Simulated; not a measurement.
# W3Te, r2SCAN: a self-consistent calculation at fixed positions

Program: an electronic-structure code (development build), plane waves with its own PAW datasets. The system is an isolated atom, molecule or cluster in a periodic box.

## Input

Lengths are in Å, energies in eV and positions fractional. Keys for the starting density, mixing and convergence are left out.

```yaml
crystal:
  lattice:
    - [12.119881, 0.0, 0.0]
    - [0.0, 12.119881, 0.0]
    - [0.0, 0.0, 12.119881]
  atoms:
    - { symbol: W, position: [0.549678475, 0.362180453, 0.344692823] }
    - { symbol: W, position: [0.371816657, 0.5, 0.328163703] }
    - { symbol: W, position: [0.549678475, 0.637819547, 0.344692823] }
    - { symbol: Te, position: [0.5, 0.5, 0.5] }
kpoints:
  mp_grid: { grid: [1, 1, 1], shift: [0.0, 0.0, 0.0] }
magnetization:
  spin_polarized: false
scf:
  occupations: { method: gaussian, width: 0.032 }
  lower_state_search: "off"
hamiltonian:
  pseudopotentials: { kind: paw }
  xc: r2scan
basis:
  ecutwfc: 500
```

## Result

- Free energy: -38167.0611 eV per cell, -9541.7653 eV per atom (its zero depends on the PAW datasets)
- Energy extrapolated to zero smearing: -38167.0611 eV per cell
- Valence electrons: 58
- k-points at the start of the run: 1
- Spin: not polarised

Electrons near each atom are the smooth valence density's integral over a sphere (radii in Å: W 1.40, Te 1.40). The spheres may overlap, only waves up to 11 Å⁻¹ are summed, and the values aren't ionic charges.

| Atom | Electrons |
|---|---|
| W 1 | 12.10 |
| W 2 | 12.17 |
| W 3 | 12.10 |
| Te 4 | 14.30 |

Long-wave Fourier components of the smooth valence density, as its integral over the cell times exp(-iG·r), in electrons:

| h k l | d, Å | Re | Im |
|---|---|---|---|
| 0 0 1 | 12.120 | -36.7 | -33.8 |
| 0 1 0 | 12.120 | -46.2 | 0.00 |
| 1 0 0 | 12.120 | -50.2 | -1.55 |
| 0 1 1 | 8.570 | 30.1 | 25.1 |
| 0 1 -1 | 8.570 | 30.1 | -25.1 |
| 1 0 1 | 8.570 | 31.0 | 28.1 |
| 1 0 -1 | 8.570 | 34.3 | -27.9 |
| 1 1 0 | 8.570 | 39.6 | 3.91 |
| 1 -1 0 | 8.570 | 39.6 | 3.91 |
| 1 1 1 | 6.997 | -23.2 | -21.6 |
| 1 1 -1 | 6.997 | -30.3 | 18.8 |
| 1 -1 1 | 6.997 | -23.2 | -21.6 |
| 1 -1 -1 | 6.997 | -30.3 | 18.8 |
| 0 0 2 | 6.060 | -1.16 | 31.4 |

This state isn't known to be the ground state.
